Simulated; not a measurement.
# SrPdHSi, PBE: a self-consistent calculation at fixed positions

Program: an electronic-structure code (development build), plane waves with its own PAW datasets. The cell is a known structure type with other elements put in, at an estimated volume. It was generated, and needn't be a real material.

## Input

Lengths are in Å, energies in eV and positions fractional. Keys for the starting density, mixing and convergence are left out.

```yaml
crystal:
  lattice:
    - [2.089614, 3.619317, 0.0]
    - [-2.089614, 3.619317, 0.0]
    - [0.0, 0.0, 4.991904]
  atoms:
    - { symbol: Sr, position: [0.0, 0.0, 0.0] }
    - { symbol: Pd, position: [0.6667, 0.6666, 0.5494] }
    - { symbol: H, position: [0.6667, 0.6666, 0.9031] }
    - { symbol: Si, position: [0.3333, 0.3334, 0.4444] }
kpoints:
  mp_grid: { grid: [5, 5, 4], shift: [0.0, 0.0, 0.0] }
magnetization:
  spin_polarized: false
scf:
  occupations: { method: gaussian, width: 0.1509 }
  lower_state_search: "off"
hamiltonian:
  pseudopotentials: { kind: paw }
  xc: pbe
basis:
  ecutwfc: 420
```

## Result

- Free energy: -11170.5549 eV per cell, -2792.6387 eV per atom (its zero depends on the PAW datasets)
- Energy extrapolated to zero smearing: -11170.5403 eV per cell
- Valence electrons: 33
- k-points at the start of the run: 33
- Spin: not polarised

Electrons near each atom are the smooth valence density's integral over a sphere (radii in Å: Sr 1.40, Pd 1.40, H 0.66, Si 1.40). The spheres may overlap, only waves up to 11 Å⁻¹ are summed, and the values aren't ionic charges.

| Atom | Electrons |
|---|---|
| Sr 1 | 8.06 |
| Pd 2 | 17.42 |
| H 3 | 0.66 |
| Si 4 | 3.27 |

Long-wave Fourier components of the smooth valence density, as its integral over the cell times exp(-iG·r), in electrons:

| h k l | d, Å | Re | Im |
|---|---|---|---|
| 0 0 1 | 4.992 | -9.03 | 4.25 |
| 0 1 0 | 3.619 | -2.18 | 10.7 |
| 1 0 0 | 3.619 | -2.17 | 10.7 |
| 1 1 0 | 3.619 | -2.17 | -10.7 |
| 0 1 1 | 2.930 | 6.41 | -9.85 |
| 0 1 -1 | 2.930 | 13.7 | -6.34 |
| 1 0 1 | 2.930 | 6.41 | -9.85 |
| 1 0 -1 | 2.930 | 13.7 | -6.34 |
| 1 1 1 | 2.930 | 13.7 | 6.34 |
| 1 1 -1 | 2.930 | 6.41 | 9.85 |
| 0 0 2 | 2.496 | 12.0 | -4.79 |
| 1 2 0 | 2.090 | 10.9 | 0.01 |
| 1 -1 0 | 2.090 | 10.9 | -0.01 |
| 2 1 0 | 2.090 | 10.9 | 0.00 |

This state isn't known to be the ground state.
